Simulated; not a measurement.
# O8TaRb3, r2SCAN: a self-consistent calculation at fixed positions

Program: an electronic-structure code (development build), plane waves with its own PAW datasets. The cell is strained, with displaced atoms. It was generated, and needn't be a real material.

## Input

Lengths are in Å, energies in eV and positions fractional. Keys for the starting density, mixing and convergence are left out.

```yaml
crystal:
  lattice:
    - [-3.531647, 3.621076, 4.028467]
    - [3.625622, -3.433383, 3.946478]
    - [3.56212, 3.463856, -3.864265]
  atoms:
    - { symbol: O, position: [0.322105, 0.344695, 0.262126] }
    - { symbol: O, position: [0.672772, 0.932108, 0.985637] }
    - { symbol: O, position: [0.065391, 0.095602, 0.705997] }
    - { symbol: O, position: [0.965516, 0.655525, 0.01247] }
    - { symbol: Ta, position: [0.020526, 0.016211, 0.997357] }
    - { symbol: Rb, position: [0.510626, 0.508039, 0.008693] }
    - { symbol: O, position: [0.276162, 0.295327, 0.429992] }
    - { symbol: O, position: [0.732719, 0.174943, 0.010238] }
    - { symbol: O, position: [0.823825, 0.861174, 0.560311] }
    - { symbol: O, position: [0.141956, 0.73634, 0.006412] }
    - { symbol: Rb, position: [0.728101, 0.253476, 0.503013] }
    - { symbol: Rb, position: [0.283837, 0.754264, 0.516309] }
kpoints:
  mp_grid: { grid: [4, 4, 4], shift: [0.5, 0.0, 0.5] }
magnetization:
  spin_polarized: false
scf:
  occupations: { method: cold, width: 0.0128 }
  lower_state_search: "off"
hamiltonian:
  pseudopotentials: { kind: paw }
  xc: r2scan
basis:
  ecutwfc: 500
```

## Result

- Free energy: -24319.8288 eV per cell, -2026.6524 eV per atom (its zero depends on the PAW datasets)
- Energy extrapolated to zero smearing: -24319.8288 eV per cell
- Valence electrons: 88
- k-points at the start of the run: 32
- Spin: not polarised

Electrons near each atom are the smooth valence density's integral over a sphere (radii in Å: O 0.95, Ta 1.40, Rb 1.40). The spheres may overlap, only waves up to 11 Å⁻¹ are summed, and the values aren't ionic charges.

| Atom | Electrons |
|---|---|
| O 1 | 5.99 |
| O 2 | 5.74 |
| O 3 | 5.60 |
| O 4 | 6.37 |
| Ta 5 | 11.13 |
| Rb 6 | 7.49 |
| O 7 | 5.91 |
| O 8 | 5.69 |
| O 9 | 5.58 |
| O 10 | 6.36 |
| Rb 11 | 7.50 |
| Rb 12 | 7.51 |

Long-wave Fourier components of the smooth valence density, as the integral over the cell of the density times exp(-iG·r), in electrons:

| h k l | d, Å | Re | Im |
|---|---|---|---|
| 1 0 0 | 5.418 | 10.5 | -1.02 |
| 0 1 0 | 5.398 | 10.6 | -2.06 |
| 1 0 -1 | 5.276 | 14.7 | -0.44 |
| 0 1 -1 | 5.174 | 9.77 | -1.72 |
| 0 0 1 | 5.063 | 12.9 | -0.39 |
| 1 -1 0 | 5.024 | 12.7 | 2.84 |
| 1 1 -1 | 3.983 | 0.14 | -0.89 |
| 1 -1 -1 | 3.593 | 3.02 | -2.23 |
| 1 -1 1 | 3.539 | 0.39 | -3.58 |
| 1 1 0 | 3.209 | 14.4 | 15.0 |
| 2 0 -1 | 3.147 | 14.8 | -19.6 |
| 0 2 -1 | 3.096 | 10.8 | -17.2 |
| 1 1 -2 | 3.058 | 16.2 | 17.6 |
| 0 1 1 | 3.025 | -1.52 | 15.5 |

This state isn't known to be the ground state.
